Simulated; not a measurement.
# Cl8Hg4, PBE: a self-consistent calculation at fixed positions

Program: an electronic-structure code (development build), plane waves with its own PAW datasets. The cell is a known structure type with other elements put in, at an estimated volume. It was generated, and needn't be a real material.

## Input

Lengths are in Å, energies in eV and positions fractional. Keys for the starting density, mixing and convergence are left out.

```yaml
crystal:
  lattice:
    - [6.688276, 0.0, 0.0]
    - [0.0, 7.240623, 0.0]
    - [-1.015761, 0.0, 6.829212]
  atoms:
    - { symbol: Cl, position: [0.401, 0.109, 0.216] }
    - { symbol: Cl, position: [0.599, 0.609, 0.284] }
    - { symbol: Cl, position: [0.599, 0.891, 0.784] }
    - { symbol: Cl, position: [0.401, 0.391, 0.716] }
    - { symbol: Hg, position: [0.214, 0.447, 0.305] }
    - { symbol: Hg, position: [0.786, 0.947, 0.195] }
    - { symbol: Hg, position: [0.786, 0.553, 0.695] }
    - { symbol: Hg, position: [0.214, 0.053, 0.805] }
    - { symbol: Cl, position: [0.923, 0.27, 0.005] }
    - { symbol: Cl, position: [0.077, 0.77, 0.495] }
    - { symbol: Cl, position: [0.077, 0.73, 0.995] }
    - { symbol: Cl, position: [0.923, 0.23, 0.505] }
kpoints:
  mp_grid: { grid: [3, 3, 3], shift: [0.0, 0.0, 0.5] }
magnetization:
  spin_polarized: false
scf:
  occupations: { method: gaussian, width: 0.2077 }
  lower_state_search: "off"
hamiltonian:
  pseudopotentials: { kind: paw }
  xc: pbe
basis:
  ecutwfc: 420
```

## Result

- Free energy: -63894.5725 eV per cell, -5324.5477 eV per atom (its zero depends on the PAW datasets)
- Energy extrapolated to zero smearing: -63894.5722 eV per cell
- Valence electrons: 136
- k-points at the start of the run: 10
- Spin: not polarised

Electrons near each atom are the smooth valence density's integral over a sphere (radii in Å: Cl 1.28, Hg 1.40). The spheres may overlap, only waves up to 11 Å⁻¹ are summed, and the values aren't ionic charges.

| Atom | Electrons |
|---|---|
| Cl 1 | 6.08 |
| Cl 2 | 6.08 |
| Cl 3 | 6.08 |
| Cl 4 | 6.08 |
| Hg 5 | 18.22 |
| Hg 6 | 18.22 |
| Hg 7 | 18.22 |
| Hg 8 | 18.22 |
| Cl 9 | 6.08 |
| Cl 10 | 6.08 |
| Cl 11 | 6.08 |
| Cl 12 | 6.08 |

Long-wave Fourier components of the smooth valence density, as the integral over the cell of the density times exp(-iG·r), in electrons:

| h k l | d, Å | Re | Im |
|---|---|---|---|
| 1 0 0 | 6.615 | 17.6 | 0.00 |
| 0 1 1 | 4.968 | 21.8 | 0.00 |
| 0 1 -1 | 4.968 | 21.8 | 0.00 |
| 1 1 0 | 4.884 | -18.7 | 0.00 |
| 1 -1 0 | 4.884 | 18.7 | 0.00 |
| 1 1 -1 | 4.194 | -44.6 | 0.00 |
| 1 -1 -1 | 4.194 | -44.6 | 0.00 |
| 1 1 1 | 3.783 | 42.0 | 0.00 |
| 1 -1 1 | 3.783 | 42.0 | 0.00 |
| 0 2 0 | 3.620 | 31.1 | 0.00 |
| 0 0 2 | 3.415 | -40.7 | 0.00 |
| 2 0 0 | 3.308 | -34.1 | 0.00 |
| 1 0 -2 | 3.234 | -13.7 | 0.00 |
| 0 2 1 | 3.199 | 16.1 | 0.00 |

This state isn't known to be the ground state.
